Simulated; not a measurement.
# SeGd, r2SCAN: a self-consistent calculation at fixed positions

Program: an electronic-structure code (development build), plane waves with its own PAW datasets. The cell is a crystal's, with a point defect. It was generated, and needn't be a real material.

## Input

Lengths are in Å, energies in eV and positions fractional. Keys for the starting density, mixing and convergence are left out.

```yaml
crystal:
  lattice:
    - [-0.080338, 2.775406, 2.939936]
    - [2.688116, -0.092255, 2.951854]
    - [2.744342, 2.84355, -0.148481]
  atoms:
    - { symbol: Se, position: [0.013126, 0.997927, 0.986811] }
    - { symbol: Gd, position: [0.501222, 0.496634, 0.486466] }
kpoints:
  mp_grid: { grid: [5, 5, 5], shift: [0.5, 0.5, 0.0] }
magnetization:
  spin_polarized: true
scf:
  occupations: { method: gaussian, width: 0.0103 }
hamiltonian:
  pseudopotentials: { kind: paw }
  xc: r2scan
basis:
  ecutwfc: 500
```

## Result

- Free energy: -14828.1902 eV per cell, -7414.0951 eV per atom (its zero depends on the PAW datasets)
- Energy extrapolated to zero smearing: -14828.1901 eV per cell
- Valence electrons: 34
- k-points at the start of the run: 63
- Spin: collinear
- Total spin moment of the cell: about 7.1 μB

Electrons near each atom are the smooth valence density's integral over a sphere (radii in Å: Se 1.40, Gd 1.40). The spheres may overlap, only waves up to 11 Å⁻¹ are summed, and the values aren't ionic charges. The spin moments are the program's own, from other spheres that don't overlap.

| Atom | Electrons | Spin moment, μB |
|---|---|---|
| Se 1 | 15.32 | -0.04 |
| Gd 2 | 15.78 | 6.99 |

Long-wave Fourier components of the smooth valence density, as its integral over the cell times exp(-iG·r), in electrons:

| h k l | d, Å | Re | Im |
|---|---|---|---|
| 0 0 1 | 3.414 | 0.32 | 0.00 |
| 0 1 0 | 3.329 | 0.36 | -0.09 |
| 1 0 0 | 3.317 | 0.33 | -0.88 |
| 1 1 1 | 3.195 | 0.48 | -0.93 |
| 1 1 0 | 3.014 | 21.5 | -0.62 |
| 1 0 1 | 2.852 | 20.5 | 0.77 |
| 0 1 1 | 2.754 | 19.7 | 2.00 |
| 0 1 -1 | 2.131 | 15.4 | -1.03 |
| 1 0 -1 | 2.083 | 14.9 | -1.97 |
| 2 1 1 | 2.017 | 14.4 | 0.05 |
| 1 -1 0 | 1.992 | 14.1 | -0.93 |
| 1 2 1 | 1.986 | 14.1 | 0.97 |
| 1 1 2 | 1.971 | 13.8 | 1.89 |
| 1 1 -1 | 1.845 | 1.34 | -0.66 |

This state isn't known to be the ground state.
